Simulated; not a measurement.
# C4Mo8, PBE: a self-consistent calculation at fixed positions

Program: an electronic-structure code (development build), plane waves with its own PAW datasets. The cell is a slab in vacuum. It was generated, and needn't be a real material.

## Input

Lengths are in Å, energies in eV and positions fractional. Keys for the starting density, mixing and convergence are left out.

```yaml
crystal:
  lattice:
    - [5.163142, 0.0, 0.0]
    - [0.048715, 7.653848, 0.0]
    - [0.0, 0.0, 19.92598508]
  atoms:
    - { symbol: C, position: [0.235561, 0.313393, 0.43502188] }
    - { symbol: C, position: [0.767581, 0.986366, 0.48206116] }
    - { symbol: C, position: [0.761392, 0.481893, 0.48395054] }
    - { symbol: C, position: [0.221716, 0.831713, 0.43523958] }
    - { symbol: Mo, position: [0.059672, 0.896439, 0.53955449] }
    - { symbol: Mo, position: [0.563628, 0.007086, 0.57342134] }
    - { symbol: Mo, position: [0.943254, 0.207436, 0.48815439] }
    - { symbol: Mo, position: [0.408743, 0.081575, 0.42657866] }
    - { symbol: Mo, position: [0.925687, 0.539133, 0.56695057] }
    - { symbol: Mo, position: [0.393325, 0.387244, 0.5312499] }
    - { symbol: Mo, position: [0.088969, 0.586187, 0.4376841] }
    - { symbol: Mo, position: [0.617179, 0.708675, 0.49080056] }
kpoints:
  mp_grid: { grid: [4, 3, 1], shift: [0.0, 0.5, 0.0] }
magnetization:
  spin_polarized: false
scf:
  occupations: { method: fermi_dirac }
  lower_state_search: "off"
hamiltonian:
  pseudopotentials: { kind: paw }
  xc: pbe
efield:
  axis: 3
  dipole_correction: true
  amplitude: -0.261
basis:
  ecutwfc: 420
```

## Result

- Free energy: -40634.9703 eV per cell, -3386.2475 eV per atom (its zero depends on the PAW datasets)
- Energy extrapolated to zero smearing: -40634.7375 eV per cell
- Valence electrons: 128
- k-points at the start of the run: 7
- Spin: not polarised

Electrons near each atom are the smooth valence density's integral over a sphere (radii in Å: C 1.06, Mo 1.40). The spheres may overlap, only waves up to 11 Å⁻¹ are summed, and the values aren't ionic charges.

| Atom | Electrons |
|---|---|
| C 1 | 3.95 |
| C 2 | 4.09 |
| C 3 | 4.26 |
| C 4 | 3.70 |
| Mo 5 | 12.74 |
| Mo 6 | 12.53 |
| Mo 7 | 13.02 |
| Mo 8 | 12.66 |
| Mo 9 | 12.88 |
| Mo 10 | 12.59 |
| Mo 11 | 12.85 |
| Mo 12 | 12.96 |

Long-wave Fourier components of the smooth valence density, as its integral over the cell times exp(-iG·r), in electrons:

| h k l | d, Å | Re | Im |
|---|---|---|---|
| 0 0 1 | 19.926 | -120 | 0.74 |
| 0 0 2 | 9.963 | 96.6 | -1.30 |
| 0 1 0 | 7.654 | 1.49 | 2.03 |
| 0 1 1 | 7.145 | -2.54 | -1.67 |
| 0 1 -1 | 7.145 | 1.07 | -2.10 |
| 0 0 3 | 6.642 | -65.6 | 1.67 |
| 0 1 2 | 6.070 | 1.86 | 1.04 |
| 0 1 -2 | 6.070 | -4.23 | 1.89 |
| 1 0 0 | 5.163 | 5.26 | -2.23 |
| 0 1 3 | 5.016 | 0.05 | -0.20 |
| 0 1 -3 | 5.016 | 6.86 | -1.45 |
| 1 0 1 | 4.998 | -13.0 | 1.44 |
| 1 0 -1 | 4.998 | 2.26 | 1.09 |
| 0 0 4 | 4.981 | 34.1 | -1.97 |

This state isn't known to be the ground state.
